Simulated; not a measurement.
# CuO2Cr, HSE06: a self-consistent calculation at fixed positions

Program: an electronic-structure code (development build), plane waves with its own PAW datasets. The cell matches entry 8104066 of the Crystallography Open Database, at 0.975 times its volume per atom.

## Input

Lengths are in Å, energies in eV and positions fractional. Keys for the starting density, mixing and convergence are left out.

```yaml
crystal:
  lattice:
    - [2.948247, 0.0, 0.0]
    - [-1.474123, 2.553257, 0.0]
    - [0.0, -1.702168, 5.651781]
  atoms:
    - { symbol: Cu, position: [0.0, 0.0, 0.0], spin: 1.0 }
    - { symbol: O, position: [0.10792, 0.21584, 0.32376] }
    - { symbol: O, position: [0.89208, 0.78416, 0.67624] }
    - { symbol: Cr, position: [0.5, 0.0, 0.5], spin: -3.0 }
kpoints:
  mp_grid: { grid: [4, 4, 2], shift: [0, 0, 0] }
magnetization:
  spin_polarized: true
scf:
  occupations: { method: fermi_dirac }
hamiltonian:
  pseudopotentials: { kind: paw }
  xc: hse06
basis:
  ecutwfc: 420
```

## Result

The hybrid ran on the mesh above. Its free energy and density were then corrected to a 7×7×3 mesh, by adding the change that a PBE run showed between the two meshes.

- Free energy: -11137.0596 eV per cell, -2784.2649 eV per atom (its zero depends on the PAW datasets)
- Valence electrons: 45
- k-points at the start of the run: 14
- Spin: collinear
- Total spin moment of the cell: about -3.0 μB

Electrons near each atom are the smooth valence density's integral over a sphere (radii in Å: Cu 1.40, O 0.95, Cr 1.40). The spheres may overlap, only waves up to 11 Å⁻¹ are summed, and the values aren't ionic charges. The spin moments are the program's own, from other spheres that don't overlap.

| Atom | Electrons | Spin moment, μB |
|---|---|---|
| Cu 1 | 19.08 | 0.00 |
| O 2 | 5.84 | 0.00 |
| O 3 | 5.84 | 0.00 |
| Cr 4 | 14.22 | -2.46 |

Long-wave Fourier components of the smooth valence density, as its integral over the cell times exp(-iG·r), in electrons:

| h k l | d, Å | Re | Im |
|---|---|---|---|
| 0 0 1 | 5.652 | 0.30 | 0.00 |
| 0 0 2 | 2.826 | 18.0 | 0.00 |
| 0 1 -1 | 2.525 | 11.3 | 0.00 |
| 1 0 0 | 2.525 | 11.3 | 0.00 |
| 1 -1 0 | 2.525 | 11.3 | 0.00 |
| 0 1 0 | 2.445 | 22.7 | 0.00 |
| 1 0 -1 | 2.445 | 22.7 | 0.00 |
| 1 -1 1 | 2.445 | 22.7 | 0.00 |
| 0 1 -2 | 2.187 | 13.3 | 0.00 |
| 1 -1 -1 | 2.187 | 13.3 | 0.00 |
| 1 0 1 | 2.187 | 13.3 | 0.00 |
| 0 1 1 | 2.040 | -1.17 | 0.00 |
| 1 -1 2 | 2.040 | -1.17 | 0.00 |
| 1 0 -2 | 2.040 | -1.17 | 0.00 |

This state isn't known to be the ground state. A hybrid can settle in a wrong state on a partly filled d or f shell, so these values are doubtful.
